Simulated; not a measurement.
# S8Ta4, PBE: a self-consistent calculation at fixed positions

Program: an electronic-structure code (development build), plane waves with its own PAW datasets. The cell is strained, with displaced atoms. It was generated, and needn't be a real material.

## Input

Lengths are in Å, energies in eV and positions fractional. Keys for the starting density, mixing and convergence are left out.

```yaml
crystal:
  lattice:
    - [-5.507435, -3.072959, -0.030966]
    - [1.654556, -2.779546, -5.839357]
    - [1.679795, -6.064445, 0.04405]
  atoms:
    - { symbol: S, position: [0.260981, 0.387591, 0.739692] }
    - { symbol: S, position: [0.240646, 0.869999, 0.751765] }
    - { symbol: S, position: [0.234139, 0.380145, 0.258418] }
    - { symbol: S, position: [0.241242, 0.878379, 0.248075] }
    - { symbol: S, position: [0.746384, 0.130873, 0.249066] }
    - { symbol: S, position: [0.753733, 0.627753, 0.24621] }
    - { symbol: S, position: [0.759169, 0.119329, 0.751197] }
    - { symbol: S, position: [0.73097, 0.613728, 0.754378] }
    - { symbol: Ta, position: [0.007651, 0.994605, 0.012052] }
    - { symbol: Ta, position: [0.987684, 0.498612, 0.002723] }
    - { symbol: Ta, position: [0.998495, 0.003419, 0.499658] }
    - { symbol: Ta, position: [0.978513, 0.494695, 0.499863] }
kpoints:
  mp_grid: { grid: [3, 3, 4], shift: [0.0, 0.5, 0.5] }
magnetization:
  spin_polarized: false
scf:
  occupations: { method: fermi_dirac }
  lower_state_search: "off"
hamiltonian:
  pseudopotentials: { kind: paw }
  xc: pbe
basis:
  ecutwfc: 420
```

## Result

- Free energy: -46956.1051 eV per cell, -3913.0088 eV per atom (its zero depends on the PAW datasets)
- Energy extrapolated to zero smearing: -46956.0321 eV per cell
- Valence electrons: 100
- k-points at the start of the run: 18
- Spin: not polarised

Electrons near each atom are the smooth valence density's integral over a sphere (radii in Å: S 1.32, Ta 1.40). The spheres may overlap, only waves up to 11 Å⁻¹ are summed, and the values aren't ionic charges.

| Atom | Electrons |
|---|---|
| S 1 | 5.41 |
| S 2 | 5.59 |
| S 3 | 5.61 |
| S 4 | 5.65 |
| S 5 | 5.55 |
| S 6 | 5.68 |
| S 7 | 5.62 |
| S 8 | 5.51 |
| Ta 9 | 11.57 |
| Ta 10 | 11.52 |
| Ta 11 | 11.55 |
| Ta 12 | 11.59 |

Long-wave Fourier components of the smooth valence density, as its integral over the cell times exp(-iG·r), in electrons:

| h k l | d, Å | Re | Im |
|---|---|---|---|
| 1 0 0 | 6.070 | 43.0 | 1.85 |
| 0 1 0 | 5.867 | -0.59 | -0.09 |
| 0 1 1 | 5.470 | 0.06 | 0.41 |
| 0 0 1 | 5.374 | -0.17 | -0.96 |
| 1 0 1 | 4.707 | 0.04 | -2.34 |
| 1 -1 0 | 4.541 | 0.14 | -1.75 |
| 1 1 1 | 4.401 | 0.03 | 1.19 |
| 1 1 0 | 3.956 | 1.24 | -2.33 |
| 1 -1 -1 | 3.794 | 0.12 | -1.39 |
| 1 0 -1 | 3.571 | -0.02 | 1.18 |
| 0 2 1 | 3.327 | 0.00 | 0.21 |
| 0 1 -1 | 3.263 | 0.36 | 1.61 |
| 1 -1 1 | 3.215 | -0.58 | -0.81 |
| 0 1 2 | 3.057 | 0.20 | -1.10 |

This state isn't known to be the ground state.
